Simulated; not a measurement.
# Ge2Zn2P4, Hartree-Fock: a self-consistent calculation at fixed positions

Program: an electronic-structure code (development build), plane waves with its own PAW datasets. The cell is strained, with displaced atoms. It was generated, and needn't be a real material.

## Input

Lengths are in Å, energies in eV and positions fractional. Keys for the starting density, mixing and convergence are left out.

```yaml
crystal:
  lattice:
    - [-0.015631, 5.443151, 0.00791]
    - [5.467472, -0.015631, 0.008806]
    - [2.717243, 2.705966, -5.38962]
  atoms:
    - { symbol: Ge, position: [0.50142, 0.510175, 0.963318] }
    - { symbol: Ge, position: [0.261231, 0.722516, 0.4942] }
    - { symbol: Zn, position: [0.938486, 0.953675, 0.025298] }
    - { symbol: Zn, position: [0.738289, 0.240673, 0.486723] }
    - { symbol: P, position: [0.411599, 0.36529, 0.714298] }
    - { symbol: P, position: [0.655239, 0.107281, 0.222278] }
    - { symbol: P, position: [0.884548, 0.797822, 0.781249] }
    - { symbol: P, position: [0.170271, 0.630498, 0.229877] }
kpoints:
  mp_grid: { grid: [2, 2, 2], shift: [0, 0, 0] }
magnetization:
  spin_polarized: false
scf:
  occupations: { method: methfessel_paxton, width: 0.1282 }
hamiltonian:
  pseudopotentials: { kind: paw }
  xc: hf
basis:
  ecutwfc: 420
```

## Result

The hybrid ran on the mesh above. Its free energy and density were then corrected to a 4×4×4 mesh, by adding the change that a PBE run showed between the two meshes.

- Free energy: -18043.4788 eV per cell, -2255.4348 eV per atom (its zero depends on the PAW datasets)
- Valence electrons: 72
- k-points at the start of the run: 8
- Spin: not polarised

Electrons near each atom are the smooth valence density's integral over a sphere (radii in Å: Ge 1.40, Zn 1.40, P 1.39). The spheres may overlap, only waves up to 11 Å⁻¹ are summed, and the values aren't ionic charges.

| Atom | Electrons |
|---|---|
| Ge 1 | 13.25 |
| Ge 2 | 13.21 |
| Zn 3 | 11.77 |
| Zn 4 | 11.46 |
| P 5 | 4.86 |
| P 6 | 4.93 |
| P 7 | 4.91 |
| P 8 | 4.79 |

Long-wave Fourier components of the smooth valence density, as its integral over the cell times exp(-iG·r), in electrons:

| h k l | d, Å | Re | Im |
|---|---|---|---|
| 0 0 1 | 5.398 | 0.59 | -0.33 |
| 0 1 0 | 4.884 | -4.19 | 6.06 |
| 0 1 1 | 4.871 | 0.14 | -2.33 |
| 1 0 0 | 4.866 | -4.41 | 2.79 |
| 1 0 1 | 4.855 | 0.90 | 2.23 |
| 1 -1 0 | 3.869 | -0.03 | 3.24 |
| 1 1 1 | 3.846 | -1.06 | 1.86 |
| 1 -1 1 | 3.145 | 38.4 | 8.60 |
| 1 -1 -1 | 3.144 | 32.9 | -10.5 |
| 1 1 0 | 3.139 | 35.2 | 14.6 |
| 1 1 2 | 3.126 | 36.3 | 2.99 |
| 0 1 -1 | 3.010 | 0.73 | 6.99 |
| 1 0 -1 | 3.006 | -0.12 | 8.24 |
| 0 1 2 | 3.002 | -1.61 | -2.94 |

This state isn't known to be the ground state.
